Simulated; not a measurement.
# Ni5Ce, PBE: a self-consistent calculation at fixed positions

Program: an electronic-structure code (development build), plane waves with its own PAW datasets. The cell matches entry 1525104 of the Crystallography Open Database, at 1.048 times its volume per atom.

## Input

Lengths are in Å, energies in eV and positions fractional. Keys for the starting density, mixing and convergence are left out.

```yaml
crystal:
  lattice:
    - [4.93637742, 0.0, 0.0]
    - [-2.46818871, 4.27502473, 0.0]
    - [0.0, 0.0, 4.05879921]
  atoms:
    - { symbol: Ni, position: [0.5, 0.0, 0.5] }
    - { symbol: Ni, position: [0.5, 0.5, 0.5] }
    - { symbol: Ni, position: [0.0, 0.5, 0.5] }
    - { symbol: Ce, position: [0.0, 0.0, 0.0] }
    - { symbol: Ni, position: [0.3333, 0.6667, 0.0] }
    - { symbol: Ni, position: [0.6666, 0.3333, 0.0] }
kpoints:
  mp_grid: { grid: [4, 4, 5], shift: [0.0, 0.0, 0.0] }
magnetization:
  spin_polarized: true
scf:
  occupations: { method: fermi_dirac }
hamiltonian:
  pseudopotentials: { kind: paw }
  xc: pbe
basis:
  ecutwfc: 420
```

## Result

- Free energy: -35776.3409 eV per cell, -5962.7235 eV per atom (its zero depends on the PAW datasets)
- Energy extrapolated to zero smearing: -35776.2061 eV per cell
- Valence electrons: 102
- k-points at the start of the run: 21
- Spin: collinear
- Total spin moment of the cell: about 0.1 μB

Electrons near each atom are the smooth valence density's integral over a sphere (radii in Å: Ni 1.38, Ce 1.40). The spheres may overlap, only waves up to 11 Å⁻¹ are summed, and the values aren't ionic charges. The spin moments are the program's own, from other spheres that don't overlap.

| Atom | Electrons | Spin moment, μB |
|---|---|---|
| Ni 1 | 17.89 | 0.03 |
| Ni 2 | 17.89 | 0.03 |
| Ni 3 | 17.89 | 0.03 |
| Ce 4 | 9.33 | -0.04 |
| Ni 5 | 17.86 | 0.02 |
| Ni 6 | 17.86 | 0.02 |

Long-wave Fourier components of the smooth valence density, as its integral over the cell times exp(-iG·r), in electrons:

| h k l | d, Å | Re | Im |
|---|---|---|---|
| 1 0 0 | 4.275 | -23.9 | 0.00 |
| 1 -1 0 | 4.275 | -23.9 | 0.00 |
| 0 1 0 | 4.275 | -23.9 | 0.00 |
| 0 0 1 | 4.059 | -8.38 | 0.00 |
| 1 0 1 | 2.943 | 4.40 | 0.00 |
| 1 0 -1 | 2.943 | 4.40 | 0.00 |
| 1 -1 1 | 2.943 | 4.40 | 0.00 |
| 1 -1 -1 | 2.943 | 4.40 | 0.00 |
| 0 1 1 | 2.943 | 4.40 | 0.00 |
| 0 1 -1 | 2.943 | 4.40 | 0.00 |
| 2 -1 0 | 2.468 | 15.1 | 0.02 |
| 1 1 0 | 2.468 | 15.1 | 0.01 |
| 1 -2 0 | 2.468 | 15.1 | 0.01 |
| 2 0 0 | 2.138 | 23.9 | -0.01 |

This state isn't known to be the ground state. An open f shell has many self-consistent states, and a run often ends in a higher one.
